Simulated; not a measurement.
# Sr2Ba2C2O6, r2SCAN with spin-orbit coupling: a self-consistent calculation at fixed positions

Program: an electronic-structure code (development build), plane waves with its own PAW datasets. The cell is a known structure type with other elements put in, then strained and with its atoms displaced. It was generated, and needn't be a real material.

## Input

Lengths are in Å, energies in eV and positions fractional. Keys for the starting density, mixing and convergence are left out.

```yaml
crystal:
  lattice:
    - [5.549295, -0.061138, 0.086691]
    - [-2.827595, 4.61385, 0.016283]
    - [0.209672, 0.16653, 13.603542]
  atoms:
    - { symbol: Sr, position: [0.324696, 0.671652, 0.304008] }
    - { symbol: Sr, position: [0.665122, 0.336451, 0.804447] }
    - { symbol: Ba, position: [0.339138, 0.66661, 0.000221] }
    - { symbol: Ba, position: [0.673754, 0.33689, 0.502325] }
    - { symbol: C, position: [0.016749, 0.015459, 0.421295] }
    - { symbol: C, position: [0.015741, 0.006009, 0.915624] }
    - { symbol: O, position: [0.144631, 0.844011, 0.427684] }
    - { symbol: O, position: [0.254991, 0.129019, 0.929764] }
    - { symbol: O, position: [0.164771, 0.273453, 0.419441] }
    - { symbol: O, position: [0.840539, 0.134434, 0.910853] }
    - { symbol: O, position: [0.743913, 0.868695, 0.425886] }
    - { symbol: O, position: [0.865585, 0.703965, 0.943364] }
kpoints:
  mp_grid: { grid: [4, 4, 2], shift: [0.0, 0.0, 0.0] }
magnetization:
  noncollinear: true
  spin_orbit: true
scf:
  occupations: { method: fermi_dirac, width: 0.0212 }
hamiltonian:
  pseudopotentials: { kind: paw_fr }
  xc: r2scan
basis:
  ecutwfc: 500
```

## Result

- Free energy: -22923.2923 eV per cell, -1910.2744 eV per atom (its zero depends on the PAW datasets)
- Energy extrapolated to zero smearing: -22923.2901 eV per cell
- Valence electrons: 84
- k-points at the start of the run: 20
- Spin: spinor wavefunctions, with every site's spin moment under 0.01 μB

Electrons near each atom are the smooth valence density's integral over a sphere (radii in Å: Sr 1.40, Ba 1.40, C 1.06, O 0.95). The spheres may overlap, only waves up to 11 Å⁻¹ are summed, and the values aren't ionic charges.

| Atom | Electrons |
|---|---|
| Sr 1 | 8.00 |
| Sr 2 | 8.00 |
| Ba 3 | 7.31 |
| Ba 4 | 7.31 |
| C 5 | 5.95 |
| C 6 | 5.60 |
| O 7 | 5.82 |
| O 8 | 6.20 |
| O 9 | 6.15 |
| O 10 | 5.77 |
| O 11 | 5.98 |
| O 12 | 5.80 |

Long-wave Fourier components of the smooth valence density, as its integral over the cell times exp(-iG·r), in electrons:

| h k l | d, Å | Re | Im |
|---|---|---|---|
| 0 0 1 | 13.595 | 0.10 | -0.15 |
| 0 0 2 | 6.798 | 26.4 | 42.8 |
| 1 -1 0 | 4.794 | 4.01 | -1.66 |
| 1 0 0 | 4.697 | 5.48 | -0.70 |
| 0 1 0 | 4.581 | 4.57 | 0.34 |
| 1 -1 1 | 4.541 | 12.0 | 0.71 |
| 0 0 3 | 4.532 | 0.71 | -0.40 |
| 1 -1 -1 | 4.502 | -12.3 | 1.59 |
| 1 0 1 | 4.495 | -14.1 | -0.43 |
| 1 0 -1 | 4.386 | 13.8 | 0.15 |
| 0 1 1 | 4.376 | 13.1 | 1.25 |
| 0 1 -1 | 4.308 | -13.8 | 0.83 |
| 1 -1 2 | 3.943 | 9.20 | 6.38 |
| 1 0 2 | 3.938 | 9.91 | 9.81 |

A later search on this cell and these settings reached a state 6.5 meV per atom lower, so the state above isn't the ground state.
